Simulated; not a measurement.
# CB2TbNi2, PBE +U: a self-consistent calculation at fixed positions

Program: an electronic-structure code (development build), plane waves with its own PAW datasets. The cell matches entry 1521228 of the Crystallography Open Database, at 1.031 times its volume per atom.

## Input

Lengths are in Å, energies in eV and positions fractional. Keys for the starting density, mixing and convergence are left out.

```yaml
crystal:
  lattice:
    - [-1.79192686, 1.79192686, 5.27764677]
    - [1.79192686, -1.79192686, 5.27764677]
    - [1.79192686, 1.79192686, -5.27764677]
  atoms:
    - { symbol: C, position: [0.0, 0.0, 0.0] }
    - { symbol: B, position: [0.1425, 0.1425, 0.0] }
    - { symbol: B, position: [0.8575, 0.8575, 0.0] }
    - { symbol: Tb, position: [0.5, 0.5, 0.0], spin: -6.0 }
    - { symbol: Ni, position: [0.75, 0.25, 0.5], spin: 2.0 }
    - { symbol: Ni, position: [0.25, 0.75, 0.5], spin: 2.0 }
  symmetry: { detect: false, time_reversal: true }
kpoints:
  mp_grid: { grid: [5, 5, 7], shift: [0.0, 0.0, 0.5] }
magnetization:
  spin_polarized: true
scf:
  occupations: { method: fermi_dirac }
  lower_state_search: "off"
hamiltonian:
  pseudopotentials: { kind: paw }
  xc: pbe
  hubbard:
    projectors: all-electron-ortho-atomic
    sites:
      - { species: Ni, l: d, u_eff: 2.14 }
      - { species: Tb, l: f, u_eff: 2.58 }
basis:
  ecutwfc: 420
```

## Result

- Free energy: -22186.4133 eV per cell, -3697.7356 eV per atom (its zero depends on the PAW datasets)
- Energy extrapolated to zero smearing: -22186.3677 eV per cell
- Valence electrons: 65
- k-points at the start of the run: 88
- Spin: collinear
- Total spin moment of the cell: about -6.1 μB

Electrons near each atom are the smooth valence density's integral over a sphere (radii in Å: C 1.06, B 1.15, Tb 1.40, Ni 1.38). The spheres may overlap, only waves up to 11 Å⁻¹ are summed, and the values aren't ionic charges. The spin moments are the program's own, from other spheres that don't overlap.

| Atom | Electrons | Spin moment, μB |
|---|---|---|
| C 1 | 4.21 | 0.02 |
| B 2 | 3.30 | 0.00 |
| B 3 | 3.30 | 0.00 |
| Tb 4 | 16.87 | -5.92 |
| Ni 5 | 18.09 | -0.04 |
| Ni 6 | 18.09 | -0.04 |

Long-wave Fourier components of the smooth valence density, as its integral over the cell times exp(-iG·r), in electrons:

| h k l | d, Å | Re | Im |
|---|---|---|---|
| 1 1 -1 | 5.278 | -14.6 | 0.00 |
| 0 1 0 | 3.394 | -7.82 | 0.00 |
| 0 1 -1 | 3.394 | -7.82 | 0.00 |
| 1 0 0 | 3.394 | -7.82 | 0.00 |
| 1 0 -1 | 3.394 | -7.82 | 0.00 |
| 2 2 -2 | 2.639 | 35.9 | 0.00 |
| 0 0 1 | 2.534 | -10.9 | 0.00 |
| 1 -1 0 | 2.534 | -10.9 | 0.00 |
| 2 1 -2 | 2.511 | -9.63 | 0.00 |
| 1 2 -2 | 2.511 | -9.63 | 0.00 |
| 1 2 -1 | 2.511 | -9.63 | 0.00 |
| 2 1 -1 | 2.511 | -9.63 | 0.00 |
| 0 2 -1 | 2.284 | 33.4 | 0.00 |
| 1 1 0 | 2.284 | 33.4 | 0.00 |

This state isn't known to be the ground state. An open f shell has many self-consistent states, and a run often ends in a higher one.
